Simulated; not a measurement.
# Bi4U2, PBE: a self-consistent calculation at fixed positions

Program: an electronic-structure code (development build), plane waves with its own PAW datasets. The cell matches entry 9008334 of the Crystallography Open Database, at 1.005 times its volume per atom.

## Input

Lengths are in Å, energies in eV and positions fractional. Keys for the starting density, mixing and convergence are left out.

```yaml
crystal:
  lattice:
    - [4.45194088, 0.0, 0.0]
    - [0.0, 4.45194088, 0.0]
    - [0.0, 0.0, 8.92190986]
  atoms:
    - { symbol: Bi, position: [0.0, 0.0, 0.0] }
    - { symbol: Bi, position: [0.5, 0.5, 0.0] }
    - { symbol: Bi, position: [0.5, 0.0, 0.643] }
    - { symbol: Bi, position: [0.0, 0.5, 0.357] }
    - { symbol: U, position: [0.5, 0.0, 0.28], spin: 2.0 }
    - { symbol: U, position: [0.0, 0.5, 0.72], spin: -2.0 }
kpoints:
  mp_grid: { grid: [4, 4, 2], shift: [0.0, 0.0, 0.5] }
magnetization:
  spin_polarized: true
scf:
  occupations: { method: cold, width: 0.0257 }
hamiltonian:
  pseudopotentials: { kind: paw }
  xc: pbe
basis:
  ecutwfc: 420
```

## Result

- Free energy: -77767.1540 eV per cell, -12961.1923 eV per atom (its zero depends on the PAW datasets)
- Energy extrapolated to zero smearing: -77767.1536 eV per cell
- Valence electrons: 88
- k-points at the start of the run: 16 (the crystal's symmetry wasn't imposed)
- Spin: collinear
- Total spin moment of the cell: about 0.0 μB

Electrons near each atom are the smooth valence density's integral over a sphere (radii in Å: Bi 1.40, U 1.40). The spheres may overlap, only waves up to 11 Å⁻¹ are summed, and the values aren't ionic charges. The spin moments are the program's own, from other spheres that don't overlap.

| Atom | Electrons | Spin moment, μB |
|---|---|---|
| Bi 1 | 12.95 | 0.00 |
| Bi 2 | 12.95 | 0.00 |
| Bi 3 | 13.01 | 0.06 |
| Bi 4 | 13.01 | -0.06 |
| U 5 | 10.87 | 2.26 |
| U 6 | 10.87 | -2.26 |

Long-wave Fourier components of the smooth valence density, as the integral over the cell of the density times exp(-iG·r), in electrons:

| h k l | d, Å | Re | Im |
|---|---|---|---|
| 0 0 1 | 8.922 | 5.70 | 0.00 |
| 0 0 2 | 4.461 | 0.41 | 0.00 |
| 0 1 1 | 3.983 | 0.00 | 0.37 |
| 0 1 -1 | 3.983 | 0.00 | -0.37 |
| 1 0 1 | 3.983 | 0.00 | -0.38 |
| 1 0 -1 | 3.983 | 0.00 | 0.38 |
| 0 1 2 | 3.151 | 0.00 | -12.0 |
| 0 1 -2 | 3.151 | 0.00 | 12.0 |
| 1 0 2 | 3.151 | 0.00 | 12.0 |
| 1 0 -2 | 3.151 | 0.00 | -12.0 |
| 1 1 0 | 3.148 | -11.7 | 0.00 |
| 1 -1 0 | 3.148 | -11.7 | 0.00 |
| 0 0 3 | 2.974 | 35.4 | 0.00 |
| 1 1 1 | 2.969 | 27.3 | 0.00 |

This state isn't known to be the ground state. An open f shell has many self-consistent states, and a run often ends in a higher one.
